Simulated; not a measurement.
# Os5Hf5Be2Pd2, PBE: a self-consistent calculation at fixed positions

Program: an electronic-structure code (development build), plane waves with its own PAW datasets. The cell is a stack of two films. It was generated, and needn't be a real material.

## Input

Lengths are in Å, energies in eV and positions fractional. Keys for the starting density, mixing and convergence are left out.

```yaml
crystal:
  lattice:
    - [3.047814, 0.022336, 0.064416]
    - [-0.022336, -2.964056, -0.01281]
    - [0.519004, 0.103215, 23.369605]
  atoms:
    - { symbol: Os, position: [0.41908, 0.556808, 0.11038] }
    - { symbol: Os, position: [0.428529, 0.491827, 0.266672] }
    - { symbol: Os, position: [0.411055, 0.493414, 0.418032] }
    - { symbol: Os, position: [0.408937, 0.504429, 0.57143] }
    - { symbol: Os, position: [0.416527, 0.489956, 0.728018] }
    - { symbol: Hf, position: [0.886016, 0.052279, 0.040617] }
    - { symbol: Hf, position: [0.895988, 0.973702, 0.192806] }
    - { symbol: Hf, position: [0.887829, 0.025359, 0.343153] }
    - { symbol: Hf, position: [0.900535, 0.001052, 0.499303] }
    - { symbol: Hf, position: [0.929636, 0.981674, 0.645837] }
    - { symbol: Be, position: [0.577356, 0.38896, 0.856934] }
    - { symbol: Be, position: [0.589942, 0.336144, 0.95182] }
    - { symbol: Pd, position: [0.131065, 0.895464, 0.812037] }
    - { symbol: Pd, position: [0.14562, 0.864603, 0.902293] }
kpoints:
  mp_grid: { grid: [6, 6, 1], shift: [0.0, 0.0, 0.5] }
magnetization:
  spin_polarized: false
scf:
  occupations: { method: fermi_dirac }
  lower_state_search: "off"
hamiltonian:
  pseudopotentials: { kind: paw }
  xc: pbe
basis:
  ecutwfc: 420
```

## Result

- Free energy: -149660.5682 eV per cell, -10690.0406 eV per atom (its zero depends on the PAW datasets)
- Energy extrapolated to zero smearing: -149660.4214 eV per cell
- Valence electrons: 250
- k-points at the start of the run: 20
- Spin: not polarised

Electrons near each atom are the smooth valence density's integral over a sphere (radii in Å: Os 1.40, Hf 1.40, Be 1.31, Pd 1.40). The spheres may overlap, only waves up to 11 Å⁻¹ are summed, and the values aren't ionic charges.

| Atom | Electrons |
|---|---|
| Os 1 | 15.16 |
| Os 2 | 15.16 |
| Os 3 | 15.06 |
| Os 4 | 15.23 |
| Os 5 | 14.81 |
| Hf 6 | 24.37 |
| Hf 7 | 24.41 |
| Hf 8 | 24.46 |
| Hf 9 | 24.42 |
| Hf 10 | 24.36 |
| Be 11 | 2.61 |
| Be 12 | 2.11 |
| Pd 13 | 18.03 |
| Pd 14 | 18.04 |

Long-wave Fourier components of the smooth valence density, as its integral over the cell times exp(-iG·r), in electrons:

| h k l | d, Å | Re | Im |
|---|---|---|---|
| 0 0 1 | 23.353 | -16.9 | -14.0 |
| 0 0 2 | 11.676 | -3.08 | -13.2 |
| 0 0 3 | 7.784 | -2.65 | -1.80 |
| 0 0 4 | 5.838 | -8.90 | -11.1 |
| 0 0 5 | 4.671 | -5.05 | -15.2 |
| 0 0 6 | 3.892 | 18.8 | -22.8 |
| 0 0 7 | 3.336 | -41.3 | -25.0 |
| 1 0 0 | 3.045 | 44.8 | 11.1 |
| 1 0 1 | 3.037 | 31.0 | -8.32 |
| 1 0 -1 | 3.003 | -22.9 | -12.1 |
| 1 0 2 | 2.978 | 26.7 | 11.4 |
| 0 1 0 | 2.964 | 56.6 | 13.3 |
| 0 1 -1 | 2.943 | 17.1 | 10.1 |
| 0 1 1 | 2.937 | -6.49 | 5.27 |

This state isn't known to be the ground state.
